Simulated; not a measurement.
# Cs2Sm2Mn2Se6, a composed functional: a self-consistent calculation at fixed positions

Program: an electronic-structure code (development build), plane waves with its own PAW datasets. The cell is disordered. It was generated, and needn't be a real material.

## Input

Lengths are in Å, energies in eV and positions fractional. Keys for the starting density, mixing and convergence are left out.

```yaml
crystal:
  lattice:
    - [7.571415, 0.15104, 0.098492]
    - [-1.30743, 7.989717, -0.81942]
    - [0.30091, 0.270588, 6.629467]
  atoms:
    - { symbol: Cs, position: [0.954867, 0.624752, 0.239987] }
    - { symbol: Cs, position: [0.575513, 0.198188, 0.334149] }
    - { symbol: Sm, position: [0.199217, 0.78315, 0.738408] }
    - { symbol: Sm, position: [0.24689, 0.226815, 0.897725] }
    - { symbol: Mn, position: [0.590846, 0.7912, 0.503147] }
    - { symbol: Mn, position: [0.604068, 0.5119, 0.893413] }
    - { symbol: Se, position: [0.642733, 0.110395, 0.822341] }
    - { symbol: Se, position: [0.799537, 0.839887, 0.867869] }
    - { symbol: Se, position: [0.405347, 0.801493, 0.146492] }
    - { symbol: Se, position: [0.939012, 0.42014, 0.764119] }
    - { symbol: Se, position: [0.181495, 0.354156, 0.468732] }
    - { symbol: Se, position: [0.915317, 0.006704, 0.529789] }
kpoints:
  mp_grid: { grid: [3, 3, 3], shift: [0.0, 0.0, 0.0] }
magnetization:
  spin_polarized: false
scf:
  occupations: { method: fermi_dirac }
  lower_state_search: "off"
hamiltonian:
  pseudopotentials: { kind: paw }
  xc:
    exchange: { pbe: { weight: 1.0, kappa: 0.519, mu: 0.1797 } }
    correlation: lyp
basis:
  ecutwfc: 420
```

## Result

- Free energy: -68027.7286 eV per cell, -5668.9774 eV per atom (its zero depends on the PAW datasets)
- Energy extrapolated to zero smearing: -68026.5932 eV per cell
- Valence electrons: 176
- k-points at the start of the run: 14
- Spin: not polarised

Electrons near each atom are the smooth valence density's integral over a sphere (radii in Å: Cs 1.40, Sm 1.40, Mn 1.40, Se 1.40). The spheres may overlap, only waves up to 11 Å⁻¹ are summed, and the values aren't ionic charges.

| Atom | Electrons |
|---|---|
| Cs 1 | 6.69 |
| Cs 2 | 6.69 |
| Sm 3 | 13.59 |
| Sm 4 | 13.60 |
| Mn 5 | 13.88 |
| Mn 6 | 13.86 |
| Se 7 | 14.83 |
| Se 8 | 14.85 |
| Se 9 | 14.82 |
| Se 10 | 14.89 |
| Se 11 | 14.86 |
| Se 12 | 14.83 |

Long-wave Fourier components of the smooth valence density, as its integral over the cell times exp(-iG·r), in electrons:

| h k l | d, Å | Re | Im |
|---|---|---|---|
| 0 1 0 | 8.040 | 8.71 | 10.3 |
| 1 0 0 | 7.487 | -1.96 | 11.1 |
| 0 0 1 | 6.618 | 1.50 | 44.3 |
| 1 -1 0 | 5.903 | 2.05 | 24.3 |
| 0 1 -1 | 5.267 | -15.9 | 1.63 |
| 1 1 0 | 5.135 | -19.0 | 0.72 |
| 1 0 1 | 5.087 | -34.9 | 18.4 |
| 0 1 1 | 4.965 | 0.71 | 5.03 |
| 1 0 -1 | 4.840 | -1.71 | -10.5 |
| 1 -1 1 | 4.601 | -1.81 | -23.5 |
| 1 -1 -1 | 4.233 | -9.99 | -29.1 |
| 1 1 -1 | 4.065 | 10.7 | -7.87 |
| 1 1 1 | 4.049 | -4.83 | -5.48 |
| 0 2 0 | 4.020 | -19.7 | 26.6 |

This state isn't known to be the ground state.
